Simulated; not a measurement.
# K2Yb2Si2S8, a composed functional: a self-consistent calculation at fixed positions

Program: an electronic-structure code (development build), plane waves with its own PAW datasets. The cell is a slab in vacuum. It was generated, and needn't be a real material.

## Input

Lengths are in Å, energies in eV and positions fractional. Keys for the starting density, mixing and convergence are left out.

```yaml
crystal:
  lattice:
    - [8.658121, 0.0, 0.0]
    - [-0.020209, -6.622262, 0.0]
    - [0.0, 0.0, 16.328621]
  atoms:
    - { symbol: K, position: [0.928498, 0.189216, 0.250873] }
    - { symbol: K, position: [0.926493, 0.659117, 0.028448] }
    - { symbol: Yb, position: [0.432516, 0.157708, 0.205458] }
    - { symbol: Yb, position: [0.434047, 0.701872, 0.047193] }
    - { symbol: Si, position: [0.180744, 0.72608, 0.203854] }
    - { symbol: Si, position: [0.623062, 0.236787, 0.056118] }
    - { symbol: S, position: [0.240786, 0.430244, 0.123703] }
    - { symbol: S, position: [0.648859, 0.918181, 0.113898] }
    - { symbol: S, position: [0.23847, 0.931292, 0.125095] }
    - { symbol: S, position: [0.641643, 0.467368, 0.138529] }
    - { symbol: S, position: [0.599695, 0.226863, 0.343379] }
    - { symbol: S, position: [0.987439, 0.724253, 0.278247] }
    - { symbol: S, position: [0.396839, 0.735002, 0.290343] }
    - { symbol: S, position: [0.236787, 0.269847, 0.344789] }
kpoints:
  mp_grid: { grid: [2, 3, 1], shift: [0.0, 0.5, 0.0] }
magnetization:
  spin_polarized: false
scf:
  occupations: { method: fermi_dirac }
  lower_state_search: standard
hamiltonian:
  pseudopotentials: { kind: paw }
  xc: { exchange: r2scan, correlation: pbe }
basis:
  ecutwfc: 500
```

## Result

- Free energy: -39225.5427 eV per cell, -2801.8245 eV per atom (its zero depends on the PAW datasets)
- Energy extrapolated to zero smearing: -39225.2884 eV per cell
- Valence electrons: 122
- k-points at the start of the run: 4
- Spin: not polarised

Electrons near each atom are the smooth valence density's integral over a sphere (radii in Å: K 1.40, Yb 1.40, Si 1.40, S 1.32). The spheres may overlap, only waves up to 11 Å⁻¹ are summed, and the values aren't ionic charges.

| Atom | Electrons |
|---|---|
| K 1 | 7.81 |
| K 2 | 7.80 |
| Yb 3 | 21.95 |
| Yb 4 | 22.07 |
| Si 5 | 4.03 |
| Si 6 | 3.42 |
| S 7 | 5.37 |
| S 8 | 5.40 |
| S 9 | 5.76 |
| S 10 | 5.49 |
| S 11 | 4.99 |
| S 12 | 5.36 |
| S 13 | 5.09 |
| S 14 | 4.91 |

Long-wave Fourier components of the smooth valence density, as its integral over the cell times exp(-iG·r), in electrons:

| h k l | d, Å | Re | Im |
|---|---|---|---|
| 0 0 1 | 16.329 | 49.3 | -82.9 |
| 1 0 0 | 8.658 | -36.6 | -19.3 |
| 0 0 2 | 8.164 | -15.2 | -38.3 |
| 1 0 1 | 7.649 | -37.1 | 16.8 |
| 1 0 -1 | 7.649 | -6.22 | -28.7 |
| 0 1 0 | 6.622 | 2.20 | 3.04 |
| 0 1 1 | 6.137 | -19.1 | 14.0 |
| 0 1 -1 | 6.137 | 6.33 | 32.1 |
| 1 0 2 | 5.940 | -10.0 | 27.8 |
| 1 0 -2 | 5.940 | 4.95 | -14.7 |
| 0 0 3 | 5.443 | 4.74 | -7.42 |
| 1 -1 0 | 5.268 | -10.9 | -4.97 |
| 1 1 0 | 5.252 | -2.11 | 2.43 |
| 0 1 2 | 5.143 | -8.15 | 33.1 |

This state isn't known to be the ground state.
